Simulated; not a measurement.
# MgBr2, PBE: a self-consistent calculation at fixed positions

Program: an electronic-structure code (development build), plane waves with its own PAW datasets. The cell is strained, with displaced atoms. It was generated, and needn't be a real material.

## Input

Lengths are in Å, energies in eV and positions fractional. Keys for the starting density, mixing and convergence are left out.

```yaml
crystal:
  lattice:
    - [3.843744, -0.053237, -0.217193]
    - [-1.967977, 3.336647, 0.106395]
    - [-0.356857, -0.004177, 6.216033]
  atoms:
    - { symbol: Mg, position: [0.034064, 0.005786, 0.993596] }
    - { symbol: Br, position: [0.344392, 0.66748, 0.237203] }
    - { symbol: Br, position: [0.649164, 0.331419, 0.751963] }
kpoints:
  mp_grid: { grid: [6, 5, 3], shift: [0.5, 0.5, 0.5] }
magnetization:
  spin_polarized: false
scf:
  occupations: { method: fermi_dirac }
  lower_state_search: "off"
hamiltonian:
  pseudopotentials: { kind: paw }
  xc: pbe
basis:
  ecutwfc: 420
```

## Result

- Free energy: -7494.5697 eV per cell, -2498.1899 eV per atom (its zero depends on the PAW datasets)
- Energy extrapolated to zero smearing: -7494.5697 eV per cell
- Valence electrons: 24
- k-points at the start of the run: 45
- Spin: not polarised

Electrons near each atom are the smooth valence density's integral over a sphere (radii in Å: Mg 1.40, Br 1.40). The spheres may overlap, only waves up to 11 Å⁻¹ are summed, and the values aren't ionic charges.

| Atom | Electrons |
|---|---|
| Mg 1 | 8.94 |
| Br 2 | 6.15 |
| Br 3 | 6.15 |

Long-wave Fourier components of the smooth valence density, as its integral over the cell times exp(-iG·r), in electrons:

| h k l | d, Å | Re | Im |
|---|---|---|---|
| 0 0 1 | 6.186 | 9.35 | 0.37 |
| 1 -1 0 | 3.352 | 4.24 | -1.36 |
| 0 1 0 | 3.309 | 3.97 | -0.28 |
| 1 0 0 | 3.272 | 3.30 | -1.64 |
| 0 0 2 | 3.093 | 1.13 | 0.17 |
| 1 -1 -1 | 3.075 | 1.33 | -1.47 |
| 1 0 -1 | 3.018 | 11.4 | -1.85 |
| 0 1 -1 | 2.922 | 2.02 | -0.39 |
| 0 1 1 | 2.913 | 11.5 | 0.20 |
| 1 -1 1 | 2.833 | 11.3 | -0.72 |
| 1 0 1 | 2.780 | 2.52 | -1.44 |
| 1 -1 -2 | 2.393 | 7.17 | -1.69 |
| 1 0 -2 | 2.368 | 8.21 | -1.95 |
| 0 1 -2 | 2.264 | 7.15 | -0.79 |

This state isn't known to be the ground state.
